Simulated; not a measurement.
# Li4Pt2SSi, Hartree-Fock: a self-consistent calculation at fixed positions

Program: an electronic-structure code (development build), plane waves with its own PAW datasets. The cell is a crystal's, with a point defect. It was generated, and needn't be a real material.

## Input

Lengths are in Å, energies in eV and positions fractional. Keys for the starting density, mixing and convergence are left out.

```yaml
crystal:
  lattice:
    - [-3.041215, 6.071914, 3.016588]
    - [3.050084, -0.014707, 3.054871]
    - [3.030444, 3.028105, 0.004933]
  atoms:
    - { symbol: Li, position: [0.121642, 0.353219, 0.326841] }
    - { symbol: Li, position: [0.611053, 0.841935, 0.275955] }
    - { symbol: Li, position: [0.258954, 0.754522, 0.517704] }
    - { symbol: Li, position: [0.767437, 0.287143, 0.493112] }
    - { symbol: Pt, position: [0.362458, 0.183138, 0.74388] }
    - { symbol: Pt, position: [0.892798, 0.68152, 0.766229] }
    - { symbol: S, position: [0.978466, 0.021025, 0.020479] }
    - { symbol: Si, position: [0.498614, 0.556058, 0.963284] }
kpoints:
  mp_grid: { grid: [2, 3, 3], shift: [0, 0, 0] }
magnetization:
  spin_polarized: false
scf:
  occupations: { method: fermi_dirac, width: 0.0122 }
hamiltonian:
  pseudopotentials: { kind: paw }
  xc: hf
basis:
  ecutwfc: 420
```

## Result

The hybrid ran on the mesh above. Its free energy and density were then corrected to a 3×5×5 mesh, by adding the change that a PBE run showed between the two meshes.

- Free energy: -27108.7929 eV per cell, -3388.5991 eV per atom (its zero depends on the PAW datasets)
- Valence electrons: 58
- k-points at the start of the run: 10
- Spin: not polarised

Electrons near each atom are the smooth valence density's integral over a sphere (radii in Å: Li 1.40, Pt 1.40, S 1.32, Si 1.40). The spheres may overlap, only waves up to 11 Å⁻¹ are summed, and the values aren't ionic charges.

| Atom | Electrons |
|---|---|
| Li 1 | 2.83 |
| Li 2 | 2.90 |
| Li 3 | 3.07 |
| Li 4 | 2.88 |
| Pt 5 | 17.16 |
| Pt 6 | 17.22 |
| S 7 | 5.46 |
| Si 8 | 3.16 |

Long-wave Fourier components of the smooth valence density, as its integral over the cell times exp(-iG·r), in electrons:

| h k l | d, Å | Re | Im |
|---|---|---|---|
| 1 0 0 | 7.000 | 4.11 | -1.68 |
| 0 1 0 | 3.683 | 1.17 | 0.24 |
| 0 1 1 | 3.666 | 1.74 | 1.32 |
| 1 0 1 | 3.659 | 4.84 | 3.18 |
| 1 -1 0 | 3.530 | 9.60 | -18.3 |
| 1 1 1 | 3.507 | -8.72 | -18.4 |
| 2 0 0 | 3.500 | 1.89 | 22.1 |
| 0 0 1 | 3.499 | 0.19 | 21.3 |
| 1 1 0 | 3.043 | -16.9 | 6.26 |
| 1 -1 -1 | 3.038 | -17.0 | -7.45 |
| 2 0 1 | 3.036 | -17.6 | 2.17 |
| 2 -1 0 | 2.799 | -0.03 | -3.02 |
| 2 1 1 | 2.784 | -2.80 | -2.40 |
| 1 0 -1 | 2.779 | 0.49 | 0.63 |

This state isn't known to be the ground state.
